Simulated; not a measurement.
# ReO6Sr2Zn, a composed functional: a self-consistent calculation at fixed positions

Program: an electronic-structure code (development build), plane waves with its own PAW datasets. The cell matches entry 4031264 of the Crystallography Open Database, at 0.977 times its volume per atom.

## Input

Lengths are in Å, energies in eV and positions fractional. Keys for the starting density, mixing and convergence are left out.

```yaml
crystal:
  lattice:
    - [0.0, 5.536165, 0.0]
    - [5.536165, 0.0, 0.0]
    - [2.768083, 2.768083, -3.972274]
  atoms:
    - { symbol: Re, position: [0.5, 0.5, 0.0] }
    - { symbol: O, position: [0.257, 0.257, 0.486] }
    - { symbol: O, position: [0.743, 0.743, 0.514] }
    - { symbol: O, position: [0.2238, 0.2934, 0.0] }
    - { symbol: O, position: [0.2934, 0.7762, 0.0] }
    - { symbol: O, position: [0.7762, 0.7066, 0.0] }
    - { symbol: O, position: [0.7066, 0.2238, 0.0] }
    - { symbol: Sr, position: [0.75, 0.25, 0.5] }
    - { symbol: Sr, position: [0.25, 0.75, 0.5] }
    - { symbol: Zn, position: [0.0, 0.0, 0.0] }
kpoints:
  mp_grid: { grid: [4, 4, 5], shift: [0.0, 0.0, 0.5] }
magnetization:
  spin_polarized: false
scf:
  occupations: { method: fermi_dirac }
  lower_state_search: "off"
hamiltonian:
  pseudopotentials: { kind: paw }
  xc: { exchange: b88, correlation: lda }
basis:
  ecutwfc: 420
```

## Result

- Free energy: -25021.1734 eV per cell, -2502.1173 eV per atom (its zero depends on the PAW datasets)
- Energy extrapolated to zero smearing: -25021.0806 eV per cell
- Valence electrons: 83
- k-points at the start of the run: 42
- Spin: not polarised

Electrons near each atom are the smooth valence density's integral over a sphere (radii in Å: Re 1.40, O 0.95, Sr 1.40, Zn 1.40). The spheres may overlap, only waves up to 11 Å⁻¹ are summed, and the values aren't ionic charges.

| Atom | Electrons |
|---|---|
| Re 1 | 14.73 |
| O 2 | 5.79 |
| O 3 | 5.79 |
| O 4 | 5.80 |
| O 5 | 5.80 |
| O 6 | 5.80 |
| O 7 | 5.80 |
| Sr 8 | 8.06 |
| Sr 9 | 8.06 |
| Zn 10 | 11.83 |

Long-wave Fourier components of the smooth valence density, as its integral over the cell times exp(-iG·r), in electrons:

| h k l | d, Å | Re | Im |
|---|---|---|---|
| 0 1 0 | 4.542 | -2.62 | 0.00 |
| 1 0 0 | 4.542 | -2.62 | 0.00 |
| 0 1 1 | 4.542 | -2.62 | 0.00 |
| 1 0 1 | 4.542 | -2.62 | 0.00 |
| 0 0 1 | 3.972 | 17.8 | 0.00 |
| 1 1 1 | 3.915 | 16.8 | 0.00 |
| 1 -1 0 | 3.915 | 16.8 | 0.00 |
| 1 1 0 | 2.788 | 14.6 | 0.00 |
| 1 1 2 | 2.788 | 14.6 | 0.00 |
| 1 -1 1 | 2.788 | 14.6 | 0.00 |
| 1 -1 -1 | 2.788 | 14.6 | 0.00 |
| 0 2 1 | 2.768 | 17.0 | 0.00 |
| 2 0 1 | 2.768 | 17.0 | 0.00 |
| 0 1 2 | 2.389 | 1.50 | 0.00 |

This state isn't known to be the ground state.
